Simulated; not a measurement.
# PtCNi3, r2SCAN: a self-consistent calculation at fixed positions

Program: an electronic-structure code (development build), plane waves with its own PAW datasets. The cell is a known structure type with other elements put in, at an estimated volume. It was generated, and needn't be a real material.

## Input

Lengths are in Å, energies in eV and positions fractional. Keys for the starting density, mixing and convergence are left out.

```yaml
crystal:
  lattice:
    - [3.845196, 0.0, 0.0]
    - [0.0, 3.845196, 0.0]
    - [0.0, 0.0, 3.845196]
  atoms:
    - { symbol: Pt, position: [0.0, 0.0, 0.0] }
    - { symbol: C, position: [0.5, 0.5, 0.5] }
    - { symbol: Ni, position: [0.0, 0.5, 0.5] }
    - { symbol: Ni, position: [0.5, 0.0, 0.5] }
    - { symbol: Ni, position: [0.5, 0.5, 0.0] }
kpoints:
  mp_grid: { grid: [5, 5, 5], shift: [0.0, 0.0, 0.0] }
magnetization:
  spin_polarized: false
scf:
  occupations: { method: fermi_dirac }
  lower_state_search: "off"
hamiltonian:
  pseudopotentials: { kind: paw }
  xc: r2scan
basis:
  ecutwfc: 500
```

## Result

- Free energy: -30323.5628 eV per cell, -6064.7126 eV per atom (its zero depends on the PAW datasets)
- Energy extrapolated to zero smearing: -30323.4636 eV per cell
- Valence electrons: 76
- k-points at the start of the run: 10
- Spin: not polarised

Electrons near each atom are the smooth valence density's integral over a sphere (radii in Å: Pt 1.40, C 1.06, Ni 1.38). The spheres may overlap, only waves up to 11 Å⁻¹ are summed, and the values aren't ionic charges.

| Atom | Electrons |
|---|---|
| Pt 1 | 17.01 |
| C 2 | 4.03 |
| Ni 3 | 18.13 |
| Ni 4 | 18.13 |
| Ni 5 | 18.13 |

Long-wave Fourier components of the smooth valence density, as its integral over the cell times exp(-iG·r), in electrons:

| h k l | d, Å | Re | Im |
|---|---|---|---|
| 0 0 1 | 3.845 | -4.72 | 0.00 |
| 0 1 0 | 3.845 | -4.72 | 0.00 |
| 1 0 0 | 3.845 | -4.72 | 0.00 |
| 0 1 1 | 2.719 | -1.03 | 0.00 |
| 0 1 -1 | 2.719 | -1.03 | 0.00 |
| 1 0 1 | 2.719 | -1.03 | 0.00 |
| 1 0 -1 | 2.719 | -1.03 | 0.00 |
| 1 1 0 | 2.719 | -1.03 | 0.00 |
| 1 -1 0 | 2.719 | -1.03 | 0.00 |
| 1 1 1 | 2.220 | 40.2 | 0.00 |
| 1 1 -1 | 2.220 | 40.2 | 0.00 |
| 1 -1 1 | 2.220 | 40.2 | 0.00 |
| 1 -1 -1 | 2.220 | 40.2 | 0.00 |
| 0 0 2 | 1.923 | 37.4 | 0.00 |

This state isn't known to be the ground state.
